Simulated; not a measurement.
# Au2S2, a composed functional: a self-consistent calculation at fixed positions

Program: an electronic-structure code (development build), plane waves with its own PAW datasets. The cell is a known structure type with other elements put in, then strained and with its atoms displaced. It was generated, and needn't be a real material.

## Input

Lengths are in Å, energies in eV and positions fractional. Keys for the starting density, mixing and convergence are left out.

```yaml
crystal:
  lattice:
    - [1.805099, 2.918094, 0.00382]
    - [-1.701887, 2.858505, -0.10048]
    - [-1.522009, 0.818314, 7.250045]
  atoms:
    - { symbol: Au, position: [0.844035, 0.316774, 0.498493] }
    - { symbol: Au, position: [0.337253, 0.337715, 0.00357] }
    - { symbol: S, position: [0.942338, 0.123242, 0.818171] }
    - { symbol: S, position: [0.720267, 0.552242, 0.181854] }
kpoints:
  mp_grid: { grid: [6, 6, 3], shift: [0.0, 0.5, 0.5] }
magnetization:
  spin_polarized: false
scf:
  occupations: { method: fermi_dirac }
  lower_state_search: "off"
hamiltonian:
  pseudopotentials: { kind: paw }
  xc: { exchange: rpw86, correlation: lda }
basis:
  ecutwfc: 420
```

## Result

- Free energy: -28507.4341 eV per cell, -7126.8585 eV per atom (its zero depends on the PAW datasets)
- Energy extrapolated to zero smearing: -28507.3970 eV per cell
- Valence electrons: 50
- k-points at the start of the run: 54
- Spin: not polarised

Electrons near each atom are the smooth valence density's integral over a sphere (radii in Å: Au 1.40, S 1.32). The spheres may overlap, only waves up to 11 Å⁻¹ are summed, and the values aren't ionic charges.

| Atom | Electrons |
|---|---|
| Au 1 | 17.87 |
| Au 2 | 18.34 |
| S 3 | 5.68 |
| S 4 | 5.74 |

Long-wave Fourier components of the smooth valence density, as its integral over the cell times exp(-iG·r), in electrons:

| h k l | d, Å | Re | Im |
|---|---|---|---|
| 0 0 1 | 7.306 | 4.21 | -0.55 |
| 0 0 2 | 3.653 | 22.6 | -0.34 |
| 1 0 0 | 3.028 | 2.42 | 3.30 |
| 1 0 -1 | 2.906 | -12.8 | -20.4 |
| 0 1 0 | 2.895 | -11.1 | -20.9 |
| 0 1 1 | 2.894 | 0.43 | 4.21 |
| 1 1 0 | 2.874 | 2.75 | -2.89 |
| 1 1 1 | 2.768 | -11.1 | 19.8 |
| 1 0 1 | 2.699 | -9.58 | -14.3 |
| 1 1 -1 | 2.590 | -8.37 | 14.5 |
| 0 1 -1 | 2.526 | -2.76 | -2.64 |
| 0 1 2 | 2.525 | -7.61 | -14.3 |
| 1 0 -2 | 2.460 | -0.84 | -3.57 |
| 0 0 3 | 2.435 | -3.46 | -0.91 |

This state isn't known to be the ground state.
